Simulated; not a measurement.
# EuO, CAM-B3LYP: a self-consistent calculation at fixed positions

Program: an electronic-structure code (development build), plane waves with its own PAW datasets. The cell is a known structure type with other elements put in, at an estimated volume. It was generated, and needn't be a real material.

## Input

Lengths are in Å, energies in eV and positions fractional. Keys for the starting density, mixing and convergence are left out.

```yaml
crystal:
  lattice:
    - [0.0, 2.71373, 2.71373]
    - [2.71373, 0.0, 2.71373]
    - [2.71373, 2.71373, 0.0]
  atoms:
    - { symbol: Eu, position: [0.0, 0.0, 0.0], spin: 7.0 }
    - { symbol: O, position: [0.5, 0.5, 0.5] }
kpoints:
  mp_grid: { grid: [6, 6, 6], shift: [0, 0, 0] }
magnetization:
  spin_polarized: true
scf:
  occupations: { method: fermi_dirac }
hamiltonian:
  pseudopotentials: { kind: paw }
  xc: cam_b3lyp
basis:
  ecutwfc: 420
```

## Result

- Free energy: -9363.2161 eV per cell, -4681.6080 eV per atom (its zero depends on the PAW datasets)
- Energy extrapolated to zero smearing: -9363.2161 eV per cell
- Valence electrons: 23
- k-points at the start of the run: 16
- Spin: collinear
- Total spin moment of the cell: about 7.0 μB

Electrons near each atom are the smooth valence density's integral over a sphere (radii in Å: Eu 1.40, O 0.95). The spheres may overlap, only waves up to 11 Å⁻¹ are summed, and the values aren't ionic charges. The spin moments are the program's own, from other spheres that don't overlap.

| Atom | Electrons | Spin moment, μB |
|---|---|---|
| Eu 1 | 14.80 | 6.85 |
| O 2 | 5.60 | -0.04 |

Long-wave Fourier components of the smooth valence density, as its integral over the cell times exp(-iG·r), in electrons:

| h k l | d, Å | Re | Im |
|---|---|---|---|
| 0 0 1 | 3.134 | 5.45 | 0.00 |
| 0 1 0 | 3.134 | 5.45 | 0.00 |
| 1 0 0 | 3.134 | 5.45 | 0.00 |
| 1 1 1 | 3.134 | 5.45 | 0.00 |
| 0 1 1 | 2.714 | 13.3 | 0.00 |
| 1 0 1 | 2.714 | 13.3 | 0.00 |
| 1 1 0 | 2.714 | 13.3 | 0.00 |
| 0 1 -1 | 1.919 | 8.45 | 0.00 |
| 1 0 -1 | 1.919 | 8.45 | 0.00 |
| 1 1 2 | 1.919 | 8.45 | 0.00 |
| 1 2 1 | 1.919 | 8.45 | 0.00 |
| 1 -1 0 | 1.919 | 8.45 | 0.00 |
| 2 1 1 | 1.919 | 8.45 | 0.00 |
| 0 1 2 | 1.636 | 2.09 | 0.00 |

This state isn't known to be the ground state.
